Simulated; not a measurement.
# K2HgS2, r2SCAN: a self-consistent calculation at fixed positions

Program: an electronic-structure code (development build), plane waves with its own PAW datasets. The cell is a known structure type with other elements put in, then strained and with its atoms displaced. It was generated, and needn't be a real material.

## Input

Lengths are in Å, energies in eV and positions fractional. Keys for the starting density, mixing and convergence are left out.

```yaml
crystal:
  lattice:
    - [0.097009, 4.14767, 0.013896]
    - [4.225359, 0.097009, -0.016877]
    - [2.191003, 2.097788, -7.410746]
  atoms:
    - { symbol: K, position: [0.363051, 0.326222, 0.352981] }
    - { symbol: K, position: [0.641382, 0.683164, 0.665641] }
    - { symbol: Hg, position: [0.008923, 0.012084, 0.021271] }
    - { symbol: S, position: [0.13572, 0.139298, 0.71908] }
    - { symbol: S, position: [0.87192, 0.8262, 0.290693] }
kpoints:
  mp_grid: { grid: [5, 5, 3], shift: [0.0, 0.5, 0.0] }
magnetization:
  spin_polarized: false
scf:
  occupations: { method: fermi_dirac }
  lower_state_search: "off"
hamiltonian:
  pseudopotentials: { kind: paw }
  xc: r2scan
basis:
  ecutwfc: 500
```

## Result

- Free energy: -18727.5596 eV per cell, -3745.5119 eV per atom (its zero depends on the PAW datasets)
- Energy extrapolated to zero smearing: -18727.5596 eV per cell
- Valence electrons: 50
- k-points at the start of the run: 38
- Spin: not polarised

Electrons near each atom are the smooth valence density's integral over a sphere (radii in Å: K 1.40, Hg 1.40, S 1.32). The spheres may overlap, only waves up to 11 Å⁻¹ are summed, and the values aren't ionic charges.

| Atom | Electrons |
|---|---|
| K 1 | 7.95 |
| K 2 | 7.94 |
| Hg 3 | 19.13 |
| S 4 | 5.54 |
| S 5 | 5.92 |

Long-wave Fourier components of the smooth valence density, as its integral over the cell times exp(-iG·r), in electrons:

| h k l | d, Å | Re | Im |
|---|---|---|---|
| 0 0 1 | 7.409 | 6.85 | -1.80 |
| 0 1 1 | 4.069 | 14.0 | -2.17 |
| 0 1 0 | 4.051 | 14.1 | -0.52 |
| 1 0 0 | 3.998 | 12.3 | -0.86 |
| 1 0 1 | 3.984 | 15.7 | -2.81 |
| 0 0 2 | 3.704 | 2.54 | -2.87 |
| 0 1 2 | 3.222 | 17.8 | -6.24 |
| 0 1 -1 | 3.196 | 18.1 | 0.30 |
| 1 0 -1 | 3.186 | 18.5 | 1.47 |
| 1 0 2 | 3.164 | 16.9 | -5.00 |
| 1 1 1 | 3.029 | 27.5 | -4.05 |
| 1 -1 0 | 2.891 | 26.3 | -0.26 |
| 1 1 2 | 2.804 | 3.43 | -3.56 |
| 1 1 0 | 2.803 | 6.57 | -1.42 |

This state isn't known to be the ground state.
